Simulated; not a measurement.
# BiMg2Pr, PBE: a self-consistent calculation at fixed positions

Program: an electronic-structure code (development build), plane waves with its own PAW datasets. The cell is a known structure type with other elements put in, then strained and with its atoms displaced. It was generated, and needn't be a real material.

## Input

Lengths are in Å, energies in eV and positions fractional. Keys for the starting density, mixing and convergence are left out.

```yaml
crystal:
  lattice:
    - [0.018269, 3.759301, 3.769932]
    - [3.807957, -0.035172, 3.823373]
    - [3.795324, 3.80011, -0.022539]
  atoms:
    - { symbol: Bi, position: [0.030662, 0.94525, 0.037391] }
    - { symbol: Mg, position: [0.245427, 0.286643, 0.223373] }
    - { symbol: Mg, position: [0.725518, 0.743135, 0.746943] }
    - { symbol: Pr, position: [0.47241, 0.53279, 0.492692] }
kpoints:
  mp_grid: { grid: [4, 4, 4], shift: [0.0, 0.5, 0.5] }
magnetization:
  spin_polarized: false
scf:
  occupations: { method: fermi_dirac }
  lower_state_search: "off"
hamiltonian:
  pseudopotentials: { kind: paw }
  xc: pbe
basis:
  ecutwfc: 420
```

## Result

- Free energy: -23178.2816 eV per cell, -5794.5704 eV per atom (its zero depends on the PAW datasets)
- Energy extrapolated to zero smearing: -23178.0068 eV per cell
- Valence electrons: 48
- k-points at the start of the run: 32
- Spin: not polarised

Electrons near each atom are the smooth valence density's integral over a sphere (radii in Å: Bi 1.40, Mg 1.40, Pr 1.40). The spheres may overlap, only waves up to 11 Å⁻¹ are summed, and the values aren't ionic charges.

| Atom | Electrons |
|---|---|
| Bi 1 | 12.86 |
| Mg 2 | 8.93 |
| Mg 3 | 8.93 |
| Pr 4 | 10.47 |

Long-wave Fourier components of the smooth valence density, as its integral over the cell times exp(-iG·r), in electrons:

| h k l | d, Å | Re | Im |
|---|---|---|---|
| 0 1 0 | 4.426 | -0.27 | 5.64 |
| 0 0 1 | 4.406 | 3.37 | -2.81 |
| 1 1 1 | 4.372 | 4.48 | -0.82 |
| 1 0 0 | 4.344 | 1.37 | -3.61 |
| 1 1 0 | 3.807 | 1.81 | 1.26 |
| 1 0 1 | 3.797 | 0.77 | -5.28 |
| 0 1 1 | 3.792 | 1.41 | -0.13 |
| 0 1 -1 | 2.716 | 23.5 | 0.16 |
| 1 2 1 | 2.698 | 24.4 | 0.84 |
| 1 1 2 | 2.685 | 24.4 | 0.58 |
| 1 -1 0 | 2.681 | 23.4 | 0.70 |
| 1 0 -1 | 2.676 | 24.8 | 0.86 |
| 2 1 1 | 2.662 | 24.0 | 1.39 |
| 1 2 0 | 2.312 | 5.48 | 3.10 |

This state isn't known to be the ground state.
